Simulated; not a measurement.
# BeK4As2Ni, a composed functional +U: a self-consistent calculation at fixed positions

Program: an electronic-structure code (development build), plane waves with its own PAW datasets. The cell is a crystal's, with a point defect. It was generated, and needn't be a real material.

## Input

Lengths are in Å, energies in eV and positions fractional. Keys for the starting density, mixing and convergence are left out.

```yaml
crystal:
  lattice:
    - [2.848672, 4.929193, -0.000583]
    - [-2.846615, 4.928006, 0.001825]
    - [-0.00433, -3.284644, 8.62212]
  atoms:
    - { symbol: Be, position: [0.997888, 0.999887, 0.001486] }
    - { symbol: K, position: [0.374707, 0.378724, 0.126722] }
    - { symbol: K, position: [0.61377, 0.630455, 0.867999] }
    - { symbol: As, position: [0.081789, 0.075449, 0.238807] }
    - { symbol: As, position: [0.922818, 0.923206, 0.76142] }
    - { symbol: K, position: [0.205292, 0.203107, 0.622866] }
    - { symbol: K, position: [0.790724, 0.78405, 0.372263] }
    - { symbol: Ni, position: [0.53965, 0.350349, 0.534542] }
kpoints:
  mp_grid: { grid: [4, 4, 2], shift: [0.5, 0.5, 0.5] }
magnetization:
  spin_polarized: false
scf:
  occupations: { method: fermi_dirac }
  lower_state_search: "off"
hamiltonian:
  pseudopotentials: { kind: paw }
  xc:
    exchange: { pbe: { weight: 1.0, kappa: 1.003, mu: 0.2659 } }
    correlation: pbe
  hubbard:
    projectors: all-electron-ortho-atomic
    sites: [{ species: Ni, l: d, u_eff: 2.05 }]
basis:
  ecutwfc: 420
```

## Result

- Free energy: -21922.2600 eV per cell, -2740.2825 eV per atom (its zero depends on the PAW datasets)
- Energy extrapolated to zero smearing: -21922.1563 eV per cell
- Valence electrons: 86
- k-points at the start of the run: 16
- Spin: not polarised

Electrons near each atom are the smooth valence density's integral over a sphere (radii in Å: Be 1.31, K 1.40, As 1.40, Ni 1.38). The spheres may overlap, only waves up to 11 Å⁻¹ are summed, and the values aren't ionic charges.

| Atom | Electrons |
|---|---|
| Be 1 | 2.13 |
| K 2 | 7.84 |
| K 3 | 7.85 |
| As 4 | 14.08 |
| As 5 | 14.04 |
| K 6 | 7.87 |
| K 7 | 7.85 |
| Ni 8 | 17.15 |

Eigenvalues of the Hubbard occupation matrices (for one spin):

- Ni 8 3d: 0.82 0.92 0.96 0.96 0.97

Long-wave Fourier components of the smooth valence density, as its integral over the cell times exp(-iG·r), in electrons:

| h k l | d, Å | Re | Im |
|---|---|---|---|
| 0 0 1 | 8.623 | -13.6 | 3.73 |
| 1 0 0 | 4.844 | 1.84 | 3.37 |
| 0 1 0 | 4.844 | 8.43 | -12.5 |
| 1 1 -1 | 4.841 | 7.48 | -12.7 |
| 1 0 -1 | 4.609 | 19.0 | -0.61 |
| 1 1 0 | 4.606 | 16.4 | 9.35 |
| 0 1 -1 | 4.606 | 9.72 | 14.4 |
| 0 0 2 | 4.311 | -9.95 | -6.67 |
| 0 1 1 | 3.922 | -3.02 | 10.5 |
| 1 0 1 | 3.921 | -1.38 | -7.22 |
| 1 1 -2 | 3.920 | -8.89 | 14.4 |
| 1 0 -2 | 3.571 | -12.0 | -2.60 |
| 1 1 1 | 3.569 | -10.1 | -5.60 |
| 0 1 -2 | 3.568 | -0.43 | -15.1 |

This state isn't known to be the ground state.
